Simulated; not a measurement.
# B2Ti2, PBE: a self-consistent calculation at fixed positions

Program: an electronic-structure code (development build), plane waves with its own PAW datasets. The cell is a known structure type with other elements put in, at an estimated volume. It was generated, and needn't be a real material.

## Input

Lengths are in Å, energies in eV and positions fractional. Keys for the starting density, mixing and convergence are left out.

```yaml
crystal:
  lattice:
    - [3.10944211, 0.0, 0.0]
    - [1.55472156, -4.10215337, 0.0]
    - [0.0, 0.0, -3.08843245]
  atoms:
    - { symbol: B, position: [0.45, 0.1, 0.75] }
    - { symbol: B, position: [0.55, 0.9, 0.25] }
    - { symbol: Ti, position: [0.146, 0.708, 0.75] }
    - { symbol: Ti, position: [0.854, 0.292, 0.25] }
kpoints:
  mp_grid: { grid: [6, 5, 6], shift: [0.0, 0.0, 0.0] }
magnetization:
  spin_polarized: false
scf:
  occupations: { method: fermi_dirac, width: 0.0267 }
hamiltonian:
  pseudopotentials: { kind: paw }
  xc: pbe
basis:
  ecutwfc: 420
```

## Result

- Free energy: -5314.1106 eV per cell, -1328.5277 eV per atom (its zero depends on the PAW datasets)
- Energy extrapolated to zero smearing: -5314.1079 eV per cell
- Valence electrons: 30
- k-points at the start of the run: 64
- Spin: not polarised

Electrons near each atom are the smooth valence density's integral over a sphere (radii in Å: B 1.15, Ti 1.40). The spheres may overlap, only waves up to 11 Å⁻¹ are summed, and the values aren't ionic charges.

| Atom | Electrons |
|---|---|
| B 1 | 3.39 |
| B 2 | 3.39 |
| Ti 3 | 11.48 |
| Ti 4 | 11.48 |

Long-wave Fourier components of the smooth valence density, as the integral over the cell of the density times exp(-iG·r), in electrons:

| h k l | d, Å | Re | Im |
|---|---|---|---|
| 0 1 0 | 4.102 | -1.42 | 0.00 |
| 1 0 0 | 2.908 | 6.10 | 0.00 |
| 1 1 0 | 2.908 | 6.10 | 0.00 |
| 0 1 1 | 2.467 | -10.6 | 0.00 |
| 0 1 -1 | 2.467 | 10.6 | 0.00 |
| 1 0 1 | 2.117 | 8.57 | 0.00 |
| 1 0 -1 | 2.117 | -8.57 | 0.00 |
| 1 1 1 | 2.117 | -8.57 | 0.00 |
| 1 1 -1 | 2.117 | 8.57 | 0.00 |
| 1 2 0 | 2.054 | -9.83 | 0.00 |
| 1 -1 0 | 2.054 | -9.83 | 0.00 |
| 0 2 0 | 2.051 | -8.20 | 0.00 |
| 1 2 1 | 1.710 | -3.27 | 0.00 |
| 1 2 -1 | 1.710 | 3.27 | 0.00 |

This state isn't known to be the ground state.
